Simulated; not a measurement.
# BO4SbHo, r2SCAN: a self-consistent calculation at fixed positions

Program: an electronic-structure code (development build), plane waves with its own PAW datasets. The cell is a known structure type with other elements put in, at an estimated volume. It was generated, and needn't be a real material.

## Input

Lengths are in Å, energies in eV and positions fractional. Keys for the starting density, mixing and convergence are left out.

```yaml
crystal:
  lattice:
    - [0.0, 5.020117, 0.0]
    - [5.020117, 0.0, 0.0]
    - [2.510059, 2.510059, -3.847946]
  atoms:
    - { symbol: B, position: [0.75, 0.25, 0.5] }
    - { symbol: O, position: [0.4177, 0.3012, 0.7358] }
    - { symbol: O, position: [0.6988, 0.1535, 0.2642] }
    - { symbol: O, position: [0.8465, 0.963, 0.7358] }
    - { symbol: O, position: [0.037, 0.5823, 0.2642] }
    - { symbol: Sb, position: [0.0, 0.0, 0.0] }
    - { symbol: Ho, position: [0.5, 0.5, 0.0] }
kpoints:
  mp_grid: { grid: [4, 4, 5], shift: [0.0, 0.0, 0.5] }
magnetization:
  spin_polarized: false
scf:
  occupations: { method: fermi_dirac }
  lower_state_search: standard
hamiltonian:
  pseudopotentials: { kind: paw }
  xc: r2scan
basis:
  ecutwfc: 500
```

## Result

- Free energy: -20259.0620 eV per cell, -2894.1517 eV per atom (its zero depends on the PAW datasets)
- Energy extrapolated to zero smearing: -20258.8594 eV per cell
- Valence electrons: 63
- k-points at the start of the run: 42
- Spin: not polarised

Electrons near each atom are the smooth valence density's integral over a sphere (radii in Å: B 1.15, O 0.95, Sb 1.40, Ho 1.40). The spheres may overlap, only waves up to 11 Å⁻¹ are summed, and the values aren't ionic charges.

| Atom | Electrons |
|---|---|
| B 1 | 3.33 |
| O 2 | 5.84 |
| O 3 | 5.84 |
| O 4 | 5.84 |
| O 5 | 5.84 |
| Sb 6 | 13.83 |
| Ho 7 | 19.20 |

Long-wave Fourier components of the smooth valence density, as its integral over the cell times exp(-iG·r), in electrons:

| h k l | d, Å | Re | Im |
|---|---|---|---|
| 0 1 0 | 4.205 | -3.54 | -7.19 |
| 0 1 1 | 4.205 | -3.53 | 7.19 |
| 1 0 0 | 4.205 | -3.53 | 7.19 |
| 1 0 1 | 4.205 | -3.53 | -7.18 |
| 0 0 1 | 3.848 | 22.7 | 0.00 |
| 1 1 1 | 3.550 | 21.5 | 0.00 |
| 1 -1 0 | 3.550 | 21.5 | 0.00 |
| 1 1 2 | 2.609 | 21.2 | -13.9 |
| 1 -1 1 | 2.609 | 21.2 | 13.9 |
| 1 -1 -1 | 2.609 | 21.2 | -13.9 |
| 1 1 0 | 2.609 | 21.2 | 13.9 |
| 0 2 1 | 2.510 | 9.02 | 0.00 |
| 2 0 1 | 2.510 | 9.02 | 0.01 |
| 0 1 2 | 2.284 | -5.67 | 2.59 |

This state isn't known to be the ground state.
